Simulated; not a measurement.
# SBi2Te2, a composed functional: a self-consistent calculation at fixed positions

Program: an electronic-structure code (development build), plane waves with its own PAW datasets. The cell is strained, with displaced atoms. It was generated, and needn't be a real material.

## Input

Lengths are in Å, energies in eV and positions fractional. Keys for the starting density, mixing and convergence are left out.

```yaml
crystal:
  lattice:
    - [0.970852, -3.986957, 0.065501]
    - [0.932873, -1.852657, -3.577429]
    - [9.257749, 3.805839, -0.067725]
  atoms:
    - { symbol: S, position: [0.960705, 0.000704, 0.956602] }
    - { symbol: Bi, position: [0.871153, 0.536741, 0.160507] }
    - { symbol: Bi, position: [0.244073, 0.335264, 0.817429] }
    - { symbol: Te, position: [0.481542, 0.281316, 0.352165] }
    - { symbol: Te, position: [0.443229, 0.758049, 0.647916] }
kpoints:
  mp_grid: { grid: [5, 5, 2], shift: [0.5, 0.5, 0.0] }
magnetization:
  spin_polarized: false
scf:
  occupations: { method: methfessel_paxton, width: 0.0129 }
  lower_state_search: "off"
hamiltonian:
  pseudopotentials: { kind: paw }
  xc: { exchange: r2scan, correlation: pbesol }
basis:
  ecutwfc: 500
```

## Result

- Free energy: -39769.2258 eV per cell, -7953.8452 eV per atom (its zero depends on the PAW datasets)
- Energy extrapolated to zero smearing: -39769.2258 eV per cell
- Valence electrons: 68
- k-points at the start of the run: 26
- Spin: not polarised

Electrons near each atom are the smooth valence density's integral over a sphere (radii in Å: S 1.32, Bi 1.40, Te 1.40). The spheres may overlap, only waves up to 11 Å⁻¹ are summed, and the values aren't ionic charges.

| Atom | Electrons |
|---|---|
| S 1 | 5.40 |
| Bi 2 | 12.72 |
| Bi 3 | 12.80 |
| Te 4 | 14.15 |
| Te 5 | 14.20 |

Long-wave Fourier components of the smooth valence density, as its integral over the cell times exp(-iG·r), in electrons:

| h k l | d, Å | Re | Im |
|---|---|---|---|
| 0 0 1 | 9.808 | 0.40 | 2.44 |
| 0 0 2 | 4.904 | -15.8 | 0.59 |
| 0 1 0 | 3.607 | -11.9 | -5.56 |
| 1 0 -1 | 3.561 | 3.25 | 7.22 |
| 1 0 0 | 3.542 | -10.8 | -6.69 |
| 0 1 1 | 3.541 | -10.5 | 4.00 |
| 1 1 0 | 3.530 | -8.33 | 0.59 |
| 1 1 -1 | 3.392 | -14.6 | -2.20 |
| 0 0 3 | 3.269 | 4.43 | -1.27 |
| 1 1 1 | 3.255 | 1.57 | 1.40 |
| 0 1 -1 | 3.248 | 5.17 | -7.93 |
| 1 0 -2 | 3.182 | -3.91 | 8.82 |
| 1 0 1 | 3.142 | 31.2 | -0.03 |
| 0 1 2 | 3.110 | 34.4 | 6.99 |

This state isn't known to be the ground state.
